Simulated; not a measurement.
# Pb2O6Rb4, r2SCAN: a self-consistent calculation at fixed positions

Program: an electronic-structure code (development build), plane waves with its own PAW datasets. The cell is strained, with displaced atoms. It was generated, and needn't be a real material.

## Input

Lengths are in Å, energies in eV and positions fractional. Keys for the starting density, mixing and convergence are left out.

```yaml
crystal:
  lattice:
    - [5.582714, 4.013153, -0.008438]
    - [5.391414, -3.73649, 0.079498]
    - [-0.039412, 0.070534, -6.217358]
  atoms:
    - { symbol: Pb, position: [0.10607, 0.877596, 0.72148] }
    - { symbol: Pb, position: [0.932286, 0.104229, 0.255497] }
    - { symbol: O, position: [0.149111, 0.116556, 0.001833] }
    - { symbol: O, position: [0.845578, 0.879294, 0.476442] }
    - { symbol: O, position: [0.920901, 0.855022, 0.017917] }
    - { symbol: O, position: [0.127111, 0.153899, 0.508475] }
    - { symbol: O, position: [0.431987, 0.578167, 0.864813] }
    - { symbol: O, position: [0.615564, 0.406915, 0.265417] }
    - { symbol: Rb, position: [0.492243, 0.161676, 0.754606] }
    - { symbol: Rb, position: [0.542337, 0.795376, 0.219185] }
    - { symbol: Rb, position: [0.81691, 0.547126, 0.725939] }
    - { symbol: Rb, position: [0.173157, 0.465995, 0.24622] }
kpoints:
  mp_grid: { grid: [3, 3, 3], shift: [0.0, 0.0, 0.5] }
magnetization:
  spin_polarized: false
scf:
  occupations: { method: gaussian, width: 0.0539 }
  lower_state_search: "off"
hamiltonian:
  pseudopotentials: { kind: paw }
  xc: r2scan
basis:
  ecutwfc: 500
```

## Result

- Free energy: -40362.2650 eV per cell, -3363.5221 eV per atom (its zero depends on the PAW datasets)
- Energy extrapolated to zero smearing: -40362.2650 eV per cell
- Valence electrons: 100
- k-points at the start of the run: 14
- Spin: not polarised

Electrons near each atom are the smooth valence density's integral over a sphere (radii in Å: Pb 1.40, O 0.95, Rb 1.40). The spheres may overlap, only waves up to 11 Å⁻¹ are summed, and the values aren't ionic charges.

| Atom | Electrons |
|---|---|
| Pb 1 | 11.85 |
| Pb 2 | 12.02 |
| O 3 | 5.56 |
| O 4 | 5.55 |
| O 5 | 5.58 |
| O 6 | 5.58 |
| O 7 | 5.40 |
| O 8 | 5.44 |
| Rb 9 | 7.47 |
| Rb 10 | 7.52 |
| Rb 11 | 7.49 |
| Rb 12 | 7.49 |

Long-wave Fourier components of the smooth valence density, as its integral over the cell times exp(-iG·r), in electrons:

| h k l | d, Å | Re | Im |
|---|---|---|---|
| 1 0 0 | 6.478 | 18.1 | -0.48 |
| 0 0 1 | 6.216 | 1.63 | -2.86 |
| 0 1 0 | 6.179 | 14.7 | 1.81 |
| 1 1 0 | 5.482 | 15.2 | -2.66 |
| 1 0 1 | 4.511 | 2.68 | -6.55 |
| 1 0 -1 | 4.460 | -12.8 | -1.50 |
| 0 1 -1 | 4.441 | 6.13 | 2.17 |
| 0 1 1 | 4.326 | -11.5 | 3.97 |
| 1 1 -1 | 4.139 | 5.87 | 1.14 |
| 1 1 1 | 4.084 | 0.06 | -1.89 |
| 1 -1 0 | 3.870 | 25.2 | -2.60 |
| 2 1 0 | 3.370 | 3.23 | 0.26 |
| 1 -1 1 | 3.320 | 26.4 | -3.12 |
| 1 -1 -1 | 3.252 | -23.6 | 5.28 |

This state isn't known to be the ground state.
